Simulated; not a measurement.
# W2C2, PBE: a self-consistent calculation at fixed positions

Program: an electronic-structure code (development build), plane waves with its own PAW datasets. The cell is strained, with displaced atoms. It was generated, and needn't be a real material.

## Input

Lengths are in Å, energies in eV and positions fractional. Keys for the starting density, mixing and convergence are left out.

```yaml
crystal:
  lattice:
    - [2.946178, 0.007722, 0.077325]
    - [-1.390881, 2.496301, 2.864375]
    - [1.541922, -2.454805, 2.904905]
  atoms:
    - { symbol: W, position: [0.986121, 0.028279, 0.993895] }
    - { symbol: W, position: [0.995543, 0.502587, 0.470825] }
    - { symbol: C, position: [0.627622, 0.387324, 0.082026] }
    - { symbol: C, position: [0.669472, 0.932989, 0.517984] }
kpoints:
  mp_grid: { grid: [7, 5, 5], shift: [0.5, 0.0, 0.5] }
magnetization:
  spin_polarized: false
scf:
  occupations: { method: fermi_dirac }
  lower_state_search: "off"
hamiltonian:
  pseudopotentials: { kind: paw }
  xc: pbe
basis:
  ecutwfc: 420
```

## Result

- Free energy: -21271.0852 eV per cell, -5317.7713 eV per atom (its zero depends on the PAW datasets)
- Energy extrapolated to zero smearing: -21271.0746 eV per cell
- Valence electrons: 36
- k-points at the start of the run: 88
- Spin: not polarised

Electrons near each atom are the smooth valence density's integral over a sphere (radii in Å: W 1.40, C 1.06). The spheres may overlap, only waves up to 11 Å⁻¹ are summed, and the values aren't ionic charges.

| Atom | Electrons |
|---|---|
| W 1 | 13.12 |
| W 2 | 12.96 |
| C 3 | 4.15 |
| C 4 | 4.11 |

Long-wave Fourier components of the smooth valence density, as its integral over the cell times exp(-iG·r), in electrons:

| h k l | d, Å | Re | Im |
|---|---|---|---|
| 0 1 0 | 3.786 | 0.30 | -2.18 |
| 0 0 1 | 3.732 | -0.22 | -2.41 |
| 0 1 1 | 2.881 | 9.40 | -1.01 |
| 1 0 1 | 2.679 | 0.39 | -0.47 |
| 1 -1 0 | 2.567 | -0.25 | 1.34 |
| 1 0 0 | 2.536 | 9.45 | 3.70 |
| 1 -1 1 | 2.526 | 10.4 | -0.52 |
| 0 1 -1 | 2.479 | 8.88 | -4.96 |
| 1 1 1 | 1.955 | 9.21 | -0.97 |
| 1 0 2 | 1.936 | 6.87 | 4.20 |
| 0 2 0 | 1.893 | 7.52 | 0.57 |
| 0 0 2 | 1.866 | 7.92 | 0.35 |
| 1 -2 0 | 1.865 | 7.27 | 3.38 |
| 1 -1 -1 | 1.856 | 7.11 | -1.55 |

This state isn't known to be the ground state.
